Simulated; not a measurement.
# NaWO3, PBE +U with spin-orbit coupling: a self-consistent calculation at fixed positions

Program: an electronic-structure code (development build), plane waves with its own PAW datasets. The cell is strained, with displaced atoms. It was generated, and needn't be a real material.

## Input

Lengths are in Å, energies in eV and positions fractional. Keys for the starting density, mixing and convergence are left out.

```yaml
crystal:
  lattice:
    - [3.812748, 0.109223, 0.005629]
    - [0.109223, 3.864082, -0.074758]
    - [0.005629, -0.074758, 3.834105]
  atoms:
    - { symbol: Na, position: [0.019337, 0.986582, 0.996317] }
    - { symbol: W, position: [0.511998, 0.491616, 0.494176], spin: 1, spin_axis: [-0.24938, 0.66344, -0.70545] }
    - { symbol: O, position: [0.506702, 0.492908, 0.008889] }
    - { symbol: O, position: [0.018203, 0.511672, 0.51962] }
    - { symbol: O, position: [0.483321, 0.990256, 0.490245] }
kpoints:
  mp_grid: { grid: [5, 5, 5], shift: [0.0, 0.0, 0.5] }
magnetization:
  noncollinear: true
  spin_orbit: true
scf:
  occupations: { method: gaussian, width: 0.1745 }
hamiltonian:
  pseudopotentials: { kind: paw_fr }
  xc: pbe
  hubbard:
    sites: [{ species: W, l: d, u_eff: 2.12 }]
    projectors: all-electron-ortho-atomic
basis:
  ecutwfc: 420
```

## Result

- Free energy: -13598.4784 eV per cell, -2719.6957 eV per atom (its zero depends on the PAW datasets)
- Energy extrapolated to zero smearing: -13598.4681 eV per cell
- Valence electrons: 41
- k-points at the start of the run: 125
- Spin: spinor wavefunctions
- Total spin moment of the cell: about (0.0, 0.1, 0.0) μB

Electrons near each atom are the smooth valence density's integral over a sphere (radii in Å: Na 1.40, W 1.40, O 0.95). The spheres may overlap, only waves up to 11 Å⁻¹ are summed, and the values aren't ionic charges. The spin moments are the program's own, under a smooth weight round each atom that overlaps its neighbours', so an atom can show some of a neighbour's spin and they needn't add up to the total.

| Atom | Electrons | Spin moment (x, y, z), μB |
|---|---|---|
| Na 1 | 8.28 | 0.00, 0.00, 0.00 |
| W 2 | 13.61 | 0.01, 0.08, -0.01 |
| O 3 | 5.85 | 0.00, 0.01, 0.00 |
| O 4 | 5.86 | 0.00, 0.02, 0.00 |
| O 5 | 5.83 | 0.00, 0.02, 0.00 |

Eigenvalues of the Hubbard occupation matrices (spin and orbital together):

- W 2 5d: 0.34 0.35 0.35 0.35 0.35 0.36 0.45 0.47 0.48 0.51

Long-wave Fourier components of the smooth valence density, as the integral over the cell of the density times exp(-iG·r), in electrons:

| h k l | d, Å | Re | Im |
|---|---|---|---|
| 0 1 0 | 3.857 | -6.82 | 0.60 |
| 0 0 1 | 3.832 | -6.77 | -0.13 |
| 1 0 0 | 3.808 | -6.79 | -1.11 |
| 1 1 0 | 2.791 | 8.87 | -0.29 |
| 0 1 -1 | 2.773 | 8.70 | 0.27 |
| 1 0 1 | 2.707 | 8.56 | 1.23 |
| 1 0 -1 | 2.695 | 8.36 | -1.55 |
| 0 1 1 | 2.667 | 8.28 | -0.02 |
| 1 -1 0 | 2.636 | 8.10 | -2.44 |
| 1 1 -1 | 2.283 | 11.5 | 0.30 |
| 1 1 1 | 2.230 | 11.1 | -0.63 |
| 1 -1 1 | 2.203 | 11.1 | -1.32 |
| 1 -1 -1 | 2.142 | 11.0 | -0.43 |
| 0 2 0 | 1.929 | 17.4 | 1.45 |

This state isn't known to be the ground state.
